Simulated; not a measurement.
# Dy2Cl2N4H4, a composed functional: a self-consistent calculation at fixed positions

Program: an electronic-structure code (development build), plane waves with its own PAW datasets. The cell is a known structure type with other elements put in, at an estimated volume. It was generated, and needn't be a real material.

## Input

Lengths are in Å, energies in eV and positions fractional. Keys for the starting density, mixing and convergence are left out.

```yaml
crystal:
  lattice:
    - [6.231206, 0.0, 0.0]
    - [0.0, 3.667721, 0.0]
    - [-2.059993, 0.0, 6.329471]
  atoms:
    - { symbol: Dy, position: [0.28985, 0.25, 0.1169] }
    - { symbol: Dy, position: [0.71015, 0.75, 0.8831] }
    - { symbol: Cl, position: [0.2365, 0.75, 0.4321] }
    - { symbol: Cl, position: [0.7635, 0.25, 0.5679] }
    - { symbol: "N", position: [0.1015, 0.75, 0.9096] }
    - { symbol: "N", position: [0.8985, 0.25, 0.0904] }
    - { symbol: H, position: [0.1228, 0.75, 0.769] }
    - { symbol: H, position: [0.8772, 0.25, 0.231] }
    - { symbol: "N", position: [0.5529, 0.75, 0.1632] }
    - { symbol: "N", position: [0.4471, 0.25, 0.8368] }
    - { symbol: H, position: [0.6681, 0.75, 0.3032] }
    - { symbol: H, position: [0.3319, 0.25, 0.6968] }
kpoints:
  mp_grid: { grid: [3, 5, 3], shift: [0.0, 0.5, 0.0] }
magnetization:
  spin_polarized: false
scf:
  occupations: { method: fermi_dirac, width: 0.1468 }
  lower_state_search: "off"
hamiltonian:
  pseudopotentials: { kind: paw }
  xc:
    exchange: { pbe: { weight: 1.0, kappa: 0.532, mu: 0.2312 } }
    correlation: lyp
basis:
  ecutwfc: 420
```

## Result

- Free energy: -24954.1600 eV per cell, -2079.5133 eV per atom (its zero depends on the PAW datasets)
- Energy extrapolated to zero smearing: -24953.1347 eV per cell
- Valence electrons: 78
- k-points at the start of the run: 15
- Spin: not polarised

Electrons near each atom are the smooth valence density's integral over a sphere (radii in Å: Dy 1.40, Cl 1.28, N 1.02, H 0.66). The spheres may overlap, only waves up to 11 Å⁻¹ are summed, and the values aren't ionic charges.

| Atom | Electrons |
|---|---|
| Dy 1 | 17.92 |
| Dy 2 | 17.92 |
| Cl 3 | 6.18 |
| Cl 4 | 6.18 |
| N 5 | 4.95 |
| N 6 | 4.95 |
| H 7 | 1.02 |
| H 8 | 1.02 |
| N 9 | 4.94 |
| N 10 | 4.94 |
| H 11 | 1.03 |
| H 12 | 1.03 |

Long-wave Fourier components of the smooth valence density, as its integral over the cell times exp(-iG·r), in electrons:

| h k l | d, Å | Re | Im |
|---|---|---|---|
| 0 0 1 | 6.330 | 27.3 | 0.00 |
| 1 0 0 | 5.925 | -8.44 | 0.00 |
| 1 0 -1 | 5.203 | 13.5 | 0.00 |
| 1 0 1 | 3.781 | -20.1 | 0.00 |
| 1 0 -2 | 3.239 | 19.1 | 0.00 |
| 0 1 1 | 3.173 | -12.0 | 0.00 |
| 0 1 -1 | 3.173 | 12.0 | 0.00 |
| 0 0 2 | 3.165 | 5.51 | 0.00 |
| 1 1 0 | 3.119 | -15.9 | 0.00 |
| 1 -1 0 | 3.119 | 15.9 | 0.00 |
| 2 0 -1 | 3.073 | -13.2 | 0.00 |
| 1 1 -1 | 2.998 | -16.3 | 0.00 |
| 1 -1 -1 | 2.998 | 16.3 | 0.00 |
| 2 0 0 | 2.963 | -21.8 | 0.00 |

This state isn't known to be the ground state.
